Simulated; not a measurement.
# Nd3Ge4Li4, a composed functional: a self-consistent calculation at fixed positions

Program: an electronic-structure code (development build), plane waves with its own PAW datasets. The cell is strained, with displaced atoms. It was generated, and needn't be a real material.

## Input

Lengths are in Å, energies in eV and positions fractional. Keys for the starting density, mixing and convergence are left out.

```yaml
crystal:
  lattice:
    - [-0.001512, 6.87469, -0.009665]
    - [4.470051, -0.000981, -0.002729]
    - [2.2388, 3.447265, -7.423314]
  atoms:
    - { symbol: Nd, position: [0.047326, 0.01927, 0.988619] }
    - { symbol: Nd, position: [0.357699, 0.891994, 0.260105] }
    - { symbol: Nd, position: [0.649698, 0.149419, 0.734713] }
    - { symbol: Ge, position: [0.712635, 0.537194, 0.982821] }
    - { symbol: Ge, position: [0.327608, 0.471056, 0.027689] }
    - { symbol: Ge, position: [0.181359, 0.173691, 0.576434] }
    - { symbol: Ge, position: [0.769845, 0.774909, 0.4274] }
    - { symbol: Li, position: [0.628951, 0.306691, 0.360005] }
    - { symbol: Li, position: [0.03616, 0.321326, 0.32025] }
    - { symbol: Li, position: [0.3971, 0.666773, 0.666154] }
    - { symbol: Li, position: [0.966362, 0.677625, 0.643239] }
kpoints:
  mp_grid: { grid: [3, 4, 3], shift: [0.5, 0.0, 0.0] }
magnetization:
  spin_polarized: false
scf:
  occupations: { method: fermi_dirac }
  lower_state_search: standard
hamiltonian:
  pseudopotentials: { kind: paw }
  xc: { exchange: r2scan, correlation: pbe }
basis:
  ecutwfc: 500
```

## Result

- Free energy: -40061.0797 eV per cell, -3641.9163 eV per atom (its zero depends on the PAW datasets)
- Energy extrapolated to zero smearing: -40060.5371 eV per cell
- Valence electrons: 110
- k-points at the start of the run: 19
- Spin: not polarised

Electrons near each atom are the smooth valence density's integral over a sphere (radii in Å: Nd 1.40, Ge 1.40, Li 1.40). The spheres may overlap, only waves up to 11 Å⁻¹ are summed, and the values aren't ionic charges.

| Atom | Electrons |
|---|---|
| Nd 1 | 11.44 |
| Nd 2 | 11.48 |
| Nd 3 | 11.49 |
| Ge 4 | 12.99 |
| Ge 5 | 13.19 |
| Ge 6 | 12.96 |
| Ge 7 | 13.00 |
| Li 8 | 2.82 |
| Li 9 | 2.95 |
| Li 10 | 2.80 |
| Li 11 | 3.00 |

Long-wave Fourier components of the smooth valence density, as its integral over the cell times exp(-iG·r), in electrons:

| h k l | d, Å | Re | Im |
|---|---|---|---|
| 0 0 1 | 7.417 | 6.65 | 0.18 |
| 1 0 1 | 6.244 | -11.8 | -1.00 |
| 1 0 0 | 6.231 | -3.70 | -0.50 |
| 0 1 1 | 4.281 | -2.76 | -0.32 |
| 0 1 0 | 4.279 | 2.50 | -1.20 |
| 1 0 2 | 4.020 | -8.23 | -0.30 |
| 1 0 -1 | 4.009 | 0.92 | -5.68 |
| 1 -1 0 | 3.748 | 23.3 | -4.36 |
| 1 1 1 | 3.747 | 16.2 | 4.73 |
| 0 0 2 | 3.708 | 22.4 | -1.26 |
| 2 0 1 | 3.437 | 21.5 | 6.32 |
| 1 1 2 | 3.348 | -1.95 | -8.17 |
| 1 -1 1 | 3.346 | 3.52 | -1.24 |
| 1 -1 -1 | 3.345 | 0.59 | -2.13 |

This state isn't known to be the ground state.
